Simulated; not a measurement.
# NH3, a composed functional: a self-consistent calculation at fixed positions

Program: an electronic-structure code (development build), plane waves with its own PAW datasets. The system is an isolated atom, molecule or cluster in a periodic box.

## Input

Lengths are in Å, energies in eV and positions fractional. Keys for the starting density, mixing and convergence are left out.

```yaml
crystal:
  lattice:
    - [13.107501, 0.0, 0.0]
    - [0.0, 13.359723, 0.0]
    - [0.0, 0.0, 12.479454]
  atoms:
    - { symbol: "N", position: [0.493821915, 0.497311333, 0.530631791] }
    - { symbol: H, position: [0.553121609, 0.438441652, 0.529788667] }
    - { symbol: H, position: [0.513350558, 0.561558348, 0.494736993] }
    - { symbol: H, position: [0.446878391, 0.465324739, 0.469368209] }
kpoints:
  mp_grid: { grid: [1, 1, 1], shift: [0.0, 0.0, 0.0] }
magnetization:
  spin_polarized: true
scf:
  occupations: { method: fermi_dirac }
hamiltonian:
  pseudopotentials: { kind: paw }
  xc:
    exchange: { pbe: { weight: 1.0, kappa: 0.917, mu: 0.1006 } }
    correlation: lyp
total_charge: 1
basis:
  ecutwfc: 420
```

## Result

- Free energy: -413.8968 eV per cell, -103.4742 eV per atom (its zero depends on the PAW datasets)
- Energy extrapolated to zero smearing: -413.8968 eV per cell
- Valence electrons: 7
- k-points at the start of the run: 1
- Spin: collinear
- Total spin moment of the cell: about 1.0 μB

Electrons near each atom are the smooth valence density's integral over a sphere (radii in Å: N 1.02, H 0.66). The spheres may overlap, only waves up to 11 Å⁻¹ are summed, and the values aren't ionic charges. The spin moments are the program's own, from other spheres that don't overlap.

| Atom | Electrons | Spin moment, μB |
|---|---|---|
| N 1 | 5.02 | 0.25 |
| H 2 | 0.75 | 0.01 |
| H 3 | 0.94 | 0.01 |
| H 4 | 0.83 | 0.00 |

Long-wave Fourier components of the smooth valence density, as its integral over the cell times exp(-iG·r), in electrons:

| h k l | d, Å | Re | Im |
|---|---|---|---|
| 0 1 0 | 13.360 | -6.76 | -0.23 |
| 1 0 0 | 13.107 | -6.78 | -0.13 |
| 0 0 1 | 12.479 | -6.74 | 0.89 |
| 1 1 0 | 9.356 | 6.55 | 0.34 |
| 1 -1 0 | 9.356 | 6.55 | -0.07 |
| 0 1 1 | 9.120 | 6.55 | -0.65 |
| 0 1 -1 | 9.120 | 6.47 | 1.07 |
| 1 0 1 | 9.038 | 6.48 | -0.74 |
| 1 0 -1 | 9.038 | 6.58 | 0.99 |
| 1 1 1 | 7.486 | -6.30 | 0.54 |
| 1 1 -1 | 7.486 | -6.31 | -1.19 |
| 1 -1 1 | 7.486 | -6.22 | 0.88 |
| 1 -1 -1 | 7.486 | -6.39 | -0.77 |
| 0 2 0 | 6.680 | 6.08 | 0.42 |

This state isn't known to be the ground state.
